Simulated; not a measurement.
# Se4Ni4Ga2Ge2Li2, r2SCAN: a self-consistent calculation at fixed positions

Program: an electronic-structure code (development build), plane waves with its own PAW datasets. The cell is a stack of two films. It was generated, and needn't be a real material.

## Input

Lengths are in Å, energies in eV and positions fractional. Keys for the starting density, mixing and convergence are left out.

```yaml
crystal:
  lattice:
    - [3.94586, -0.014177, -0.021462]
    - [-1.98521, 3.454743, 0.129303]
    - [-0.104102, 0.663994, 18.371866]
  atoms:
    - { symbol: Se, position: [0.905464, 0.946113, 0.197124] }
    - { symbol: Se, position: [0.293895, 0.630436, 0.473887] }
    - { symbol: Se, position: [0.566729, 0.269965, 0.076747] }
    - { symbol: Se, position: [0.878738, 0.930521, 0.356312] }
    - { symbol: Ni, position: [0.272542, 0.607142, 0.242531] }
    - { symbol: Ni, position: [0.540884, 0.24135, 0.512707] }
    - { symbol: Ni, position: [0.237091, 0.591863, 0.027868] }
    - { symbol: Ni, position: [0.584436, 0.272242, 0.304091] }
    - { symbol: Ga, position: [0.687366, 0.779673, 0.854419] }
    - { symbol: Ga, position: [0.99538, 0.426925, 0.650179] }
    - { symbol: Ge, position: [0.672664, 0.792067, 0.59626] }
    - { symbol: Ge, position: [0.990294, 0.431446, 0.813831] }
    - { symbol: Li, position: [0.308289, 0.081374, 0.934321] }
    - { symbol: Li, position: [0.344486, 0.12219, 0.731503] }
kpoints:
  mp_grid: { grid: [5, 5, 1], shift: [0.5, 0.0, 0.0] }
magnetization:
  spin_polarized: false
scf:
  occupations: { method: fermi_dirac }
  lower_state_search: "off"
hamiltonian:
  pseudopotentials: { kind: paw }
  xc: r2scan
basis:
  ecutwfc: 500
```

## Result

- Free energy: -61890.0983 eV per cell, -4420.7213 eV per atom (its zero depends on the PAW datasets)
- Energy extrapolated to zero smearing: -61889.9710 eV per cell
- Valence electrons: 196
- k-points at the start of the run: 13
- Spin: not polarised

Electrons near each atom are the smooth valence density's integral over a sphere (radii in Å: Se 1.40, Ni 1.38, Ga 1.40, Ge 1.40, Li 1.40). The spheres may overlap, only waves up to 11 Å⁻¹ are summed, and the values aren't ionic charges.

| Atom | Electrons |
|---|---|
| Se 1 | 14.98 |
| Se 2 | 15.12 |
| Se 3 | 14.98 |
| Se 4 | 14.96 |
| Ni 5 | 17.63 |
| Ni 6 | 17.74 |
| Ni 7 | 17.36 |
| Ni 8 | 17.57 |
| Ga 9 | 12.23 |
| Ga 10 | 12.12 |
| Ge 11 | 13.08 |
| Ge 12 | 13.12 |
| Li 13 | 2.68 |
| Li 14 | 2.68 |

Long-wave Fourier components of the smooth valence density, as its integral over the cell times exp(-iG·r), in electrons:

| h k l | d, Å | Re | Im |
|---|---|---|---|
| 0 0 1 | 18.337 | -14.9 | -28.4 |
| 0 0 2 | 9.169 | -2.12 | -2.91 |
| 0 0 3 | 6.112 | -6.51 | 17.3 |
| 0 0 4 | 4.584 | 17.5 | -40.2 |
| 0 0 5 | 3.667 | -1.27 | -41.8 |
| 0 1 0 | 3.441 | -23.0 | 2.52 |
| 1 -1 0 | 3.433 | -15.3 | 18.6 |
| 0 1 1 | 3.426 | -9.69 | -7.75 |
| 1 0 0 | 3.413 | -13.3 | 6.09 |
| 1 -1 -1 | 3.401 | 4.58 | 11.8 |
| 1 0 1 | 3.371 | 2.11 | 0.61 |
| 1 -1 1 | 3.347 | -9.79 | -4.16 |
| 1 0 -1 | 3.340 | 18.2 | -24.1 |
| 0 1 -1 | 3.340 | -4.74 | 16.5 |

This state isn't known to be the ground state.
